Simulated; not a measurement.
# Lu4S8Mg2, r2SCAN: a self-consistent calculation at fixed positions

Program: an electronic-structure code (development build), plane waves with its own PAW datasets. The cell is a known structure type with other elements put in, at an estimated volume, with no exact symmetry. It was generated, and needn't be a real material.

## Input

Lengths are in Å, energies in eV and positions fractional. Keys for the starting density, mixing and convergence are left out.

```yaml
crystal:
  lattice:
    - [-0.09320161, 5.4788397, 5.59566909]
    - [5.45237614, -0.19467364, 5.69714113]
    - [5.3789161, 5.50685069, -0.1212136]
  atoms:
    - { symbol: Lu, position: [0.62064, 0.629673, 0.624107] }
    - { symbol: Lu, position: [0.134754, 0.634981, 0.615701] }
    - { symbol: Lu, position: [0.628523, 0.624363, 0.126493] }
    - { symbol: Lu, position: [0.626149, 0.115582, 0.636264] }
    - { symbol: S, position: [0.378358, 0.364915, 0.381519] }
    - { symbol: S, position: [0.377201, 0.878004, 0.871092] }
    - { symbol: S, position: [0.367152, 0.376493, 0.892156] }
    - { symbol: S, position: [0.887214, 0.368319, 0.877167] }
    - { symbol: S, position: [0.865197, 0.386211, 0.362657] }
    - { symbol: S, position: [0.887183, 0.876988, 0.881821] }
    - { symbol: S, position: [0.368905, 0.872713, 0.377433] }
    - { symbol: S, position: [0.862141, 0.881699, 0.361386] }
    - { symbol: Mg, position: [0.007791, 0.005626, 0.006833] }
    - { symbol: Mg, position: [0.251103, 0.257699, 0.252818] }
kpoints:
  mp_grid: { grid: [3, 3, 3], shift: [0.5, 0.5, 0.0] }
magnetization:
  spin_polarized: false
scf:
  occupations: { method: methfessel_paxton, width: 0.2141 }
  lower_state_search: "off"
hamiltonian:
  pseudopotentials: { kind: paw }
  xc: r2scan
basis:
  ecutwfc: 500
```

## Result

- Free energy: -70102.2449 eV per cell, -5007.3032 eV per atom (its zero depends on the PAW datasets)
- Energy extrapolated to zero smearing: -70102.2449 eV per cell
- Valence electrons: 168
- k-points at the start of the run: 14
- Spin: not polarised

Electrons near each atom are the smooth valence density's integral over a sphere (radii in Å: Lu 1.40, S 1.32, Mg 1.40). The spheres may overlap, only waves up to 11 Å⁻¹ are summed, and the values aren't ionic charges.

| Atom | Electrons |
|---|---|
| Lu 1 | 22.68 |
| Lu 2 | 22.67 |
| Lu 3 | 22.70 |
| Lu 4 | 22.65 |
| S 5 | 5.43 |
| S 6 | 5.43 |
| S 7 | 5.39 |
| S 8 | 5.37 |
| S 9 | 5.42 |
| S 10 | 5.40 |
| S 11 | 5.42 |
| S 12 | 5.40 |
| Mg 13 | 9.22 |
| Mg 14 | 9.12 |

Long-wave Fourier components of the smooth valence density, as its integral over the cell times exp(-iG·r), in electrons:

| h k l | d, Å | Re | Im |
|---|---|---|---|
| 0 1 0 | 6.588 | -20.7 | 24.6 |
| 0 0 1 | 6.470 | -22.0 | 21.4 |
| 1 0 0 | 6.437 | -23.6 | 21.2 |
| 1 1 1 | 6.290 | -23.2 | -21.4 |
| 1 1 0 | 5.704 | 0.85 | -0.43 |
| 1 0 1 | 5.585 | 2.25 | -0.42 |
| 0 1 1 | 5.460 | -0.36 | -0.06 |
| 0 1 -1 | 4.072 | 15.6 | -6.60 |
| 1 -1 0 | 3.965 | 15.5 | 2.07 |
| 1 0 -1 | 3.953 | 15.6 | 3.82 |
| 1 2 1 | 3.936 | 15.2 | -5.46 |
| 2 1 1 | 3.914 | 15.4 | -0.62 |
| 1 1 2 | 3.847 | 15.3 | -2.19 |
| 1 2 0 | 3.462 | 32.0 | 36.9 |

This state isn't known to be the ground state.
